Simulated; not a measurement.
# HO3Dy, LDA: a self-consistent calculation at fixed positions

Program: an electronic-structure code (development build), plane waves with its own PAW datasets. The cell is a known structure type with other elements put in, at an estimated volume. It was generated, and needn't be a real material.

## Input

Lengths are in Å, energies in eV and positions fractional. Keys for the starting density, mixing and convergence are left out.

```yaml
crystal:
  lattice:
    - [3.675821, 0.0, 0.0]
    - [0.0, 3.675821, 0.0]
    - [0.0, 0.0, 3.675821]
  atoms:
    - { symbol: H, position: [0.5, 0.5, 0.5] }
    - { symbol: O, position: [0.5, 0.0, 0.0] }
    - { symbol: O, position: [0.0, 0.5, 0.0] }
    - { symbol: O, position: [0.0, 0.0, 0.5] }
    - { symbol: Dy, position: [0.0, 0.0, 0.0] }
kpoints:
  mp_grid: { grid: [5, 5, 5], shift: [0.0, 0.0, 0.0] }
magnetization:
  spin_polarized: false
scf:
  occupations: { method: methfessel_paxton, width: 0.0332 }
  lower_state_search: "off"
hamiltonian:
  pseudopotentials: { kind: paw }
  xc: lda
basis:
  ecutwfc: 420
```

## Result

- Free energy: -12062.1138 eV per cell, -2412.4228 eV per atom (its zero depends on the PAW datasets)
- Energy extrapolated to zero smearing: -12062.1131 eV per cell
- Valence electrons: 39
- k-points at the start of the run: 10
- Spin: not polarised

Electrons near each atom are the smooth valence density's integral over a sphere (radii in Å: H 0.66, O 0.95, Dy 1.40). The spheres may overlap, only waves up to 11 Å⁻¹ are summed, and the values aren't ionic charges.

| Atom | Electrons |
|---|---|
| H 1 | 0.35 |
| O 2 | 5.78 |
| O 3 | 5.78 |
| O 4 | 5.78 |
| Dy 5 | 20.70 |

Long-wave Fourier components of the smooth valence density, as its integral over the cell times exp(-iG·r), in electrons:

| h k l | d, Å | Re | Im |
|---|---|---|---|
| 0 0 1 | 3.676 | 18.6 | 0.00 |
| 0 1 0 | 3.676 | 18.6 | 0.00 |
| 1 0 0 | 3.676 | 18.6 | 0.00 |
| 0 1 1 | 2.599 | 7.62 | 0.00 |
| 0 1 -1 | 2.599 | 7.62 | 0.00 |
| 1 0 1 | 2.599 | 7.62 | 0.00 |
| 1 0 -1 | 2.599 | 7.62 | 0.00 |
| 1 1 0 | 2.599 | 7.62 | 0.00 |
| 1 -1 0 | 2.599 | 7.62 | 0.00 |
| 1 1 1 | 2.122 | -0.83 | 0.00 |
| 1 1 -1 | 2.122 | -0.83 | 0.00 |
| 1 -1 1 | 2.122 | -0.83 | 0.00 |
| 1 -1 -1 | 2.122 | -0.83 | 0.00 |
| 0 0 2 | 1.838 | 15.7 | 0.00 |

This state isn't known to be the ground state.
